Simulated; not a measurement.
# TeTm, PBE: a self-consistent calculation at fixed positions

Program: an electronic-structure code (development build), plane waves with its own PAW datasets. The cell matches entry 1540816 of the Crystallography Open Database, at 0.838 times its volume per atom.

## Input

Lengths are in Å, energies in eV and positions fractional. Keys for the starting density, mixing and convergence are left out.

```yaml
crystal:
  lattice:
    - [0.0, 2.995499, 2.995499]
    - [2.995499, 0.0, 2.995499]
    - [2.995499, 2.995499, 0.0]
  atoms:
    - { symbol: Te, position: [0.0, 0.0, 0.0] }
    - { symbol: Tm, position: [0.5, 0.5, 0.5] }
kpoints:
  mp_grid: { grid: [5, 5, 5], shift: [0.0, 0.0, 0.0] }
magnetization:
  spin_polarized: false
scf:
  occupations: { method: fermi_dirac, width: 0.1275 }
  lower_state_search: "off"
hamiltonian:
  pseudopotentials: { kind: paw }
  xc: pbe
basis:
  ecutwfc: 420
```

## Result

- Free energy: -19894.4257 eV per cell, -9947.2128 eV per atom (its zero depends on the PAW datasets)
- Energy extrapolated to zero smearing: -19894.1914 eV per cell
- Valence electrons: 39
- k-points at the start of the run: 10
- Spin: not polarised

Electrons near each atom are the smooth valence density's integral over a sphere (radii in Å: Te 1.40, Tm 1.40). The spheres may overlap, only waves up to 11 Å⁻¹ are summed, and the values aren't ionic charges.

| Atom | Electrons |
|---|---|
| Te 1 | 14.35 |
| Tm 2 | 21.02 |

Long-wave Fourier components of the smooth valence density, as its integral over the cell times exp(-iG·r), in electrons:

| h k l | d, Å | Re | Im |
|---|---|---|---|
| 0 1 0 | 3.459 | -6.43 | 0.00 |
| 1 0 0 | 3.459 | -6.43 | 0.00 |
| 0 0 1 | 3.459 | -6.43 | 0.00 |
| 1 1 1 | 3.459 | -6.43 | 0.00 |
| 0 1 1 | 2.995 | 25.2 | 0.00 |
| 1 0 1 | 2.995 | 25.2 | 0.00 |
| 1 1 0 | 2.995 | 25.2 | 0.00 |
| 1 -1 0 | 2.118 | 18.7 | 0.00 |
| 0 1 -1 | 2.118 | 18.7 | 0.00 |
| 1 0 -1 | 2.118 | 18.7 | 0.00 |
| 1 2 1 | 2.118 | 18.7 | 0.00 |
| 2 1 1 | 2.118 | 18.7 | 0.00 |
| 1 1 2 | 2.118 | 18.7 | 0.00 |
| 0 2 1 | 1.806 | -5.38 | 0.00 |

This state isn't known to be the ground state.
